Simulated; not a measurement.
# S4Cs2Fe2, r2SCAN: a self-consistent calculation at fixed positions

Program: an electronic-structure code (development build), plane waves with its own PAW datasets. The cell is disordered. It was generated, and needn't be a real material.

## Input

Lengths are in Å, energies in eV and positions fractional. Keys for the starting density, mixing and convergence are left out.

```yaml
crystal:
  lattice:
    - [7.364271, 1.324038, -1.138237]
    - [0.545761, 5.769079, -0.536254]
    - [0.320777, 0.340647, 6.093105]
  atoms:
    - { symbol: S, position: [0.406032, 0.195321, 0.988215] }
    - { symbol: S, position: [0.751679, 0.013987, 0.647444] }
    - { symbol: Cs, position: [0.329024, 0.696728, 0.297901] }
    - { symbol: Cs, position: [0.943705, 0.325211, 0.033233] }
    - { symbol: Fe, position: [0.71553, 0.914886, 0.216694] }
    - { symbol: Fe, position: [0.548136, 0.764614, 0.819997] }
    - { symbol: S, position: [0.406996, 0.177715, 0.577379] }
    - { symbol: S, position: [0.068972, 0.73868, 0.744851] }
kpoints:
  mp_grid: { grid: [3, 3, 3], shift: [0.0, 0.5, 0.0] }
magnetization:
  spin_polarized: false
scf:
  occupations: { method: methfessel_paxton, width: 0.0779 }
  lower_state_search: "off"
hamiltonian:
  pseudopotentials: { kind: paw }
  xc: r2scan
basis:
  ecutwfc: 500
```

## Result

- Free energy: -23959.8992 eV per cell, -2994.9874 eV per atom (its zero depends on the PAW datasets)
- Energy extrapolated to zero smearing: -23959.8987 eV per cell
- Valence electrons: 74
- k-points at the start of the run: 14
- Spin: not polarised

Electrons near each atom are the smooth valence density's integral over a sphere (radii in Å: S 1.32, Cs 1.40, Fe 1.40). The spheres may overlap, only waves up to 11 Å⁻¹ are summed, and the values aren't ionic charges.

| Atom | Electrons |
|---|---|
| S 1 | 5.08 |
| S 2 | 5.07 |
| Cs 3 | 6.70 |
| Cs 4 | 6.68 |
| Fe 5 | 14.93 |
| Fe 6 | 14.95 |
| S 7 | 5.07 |
| S 8 | 5.09 |

Long-wave Fourier components of the smooth valence density, as the integral over the cell of the density times exp(-iG·r), in electrons:

| h k l | d, Å | Re | Im |
|---|---|---|---|
| 1 0 0 | 7.244 | -17.9 | 12.2 |
| 0 0 1 | 6.087 | 11.2 | 2.96 |
| 0 1 0 | 5.589 | 16.8 | 17.6 |
| 1 1 0 | 5.172 | -15.4 | 4.40 |
| 1 0 -1 | 4.865 | -5.72 | 10.3 |
| 1 0 1 | 4.479 | 3.91 | -0.12 |
| 0 1 -1 | 4.132 | 2.30 | 5.21 |
| 0 1 1 | 4.102 | -4.86 | -3.26 |
| 1 1 -1 | 4.077 | -17.1 | -9.11 |
| 1 -1 0 | 3.930 | -0.59 | 24.4 |
| 1 1 1 | 3.818 | 4.65 | -8.99 |
| 2 0 0 | 3.622 | 1.21 | -2.83 |
| 2 1 0 | 3.516 | 5.18 | -5.04 |
| 1 -1 -1 | 3.364 | -5.06 | 7.03 |

This state isn't known to be the ground state. Spin polarisation was switched off, and a magnetic state may lie much lower.
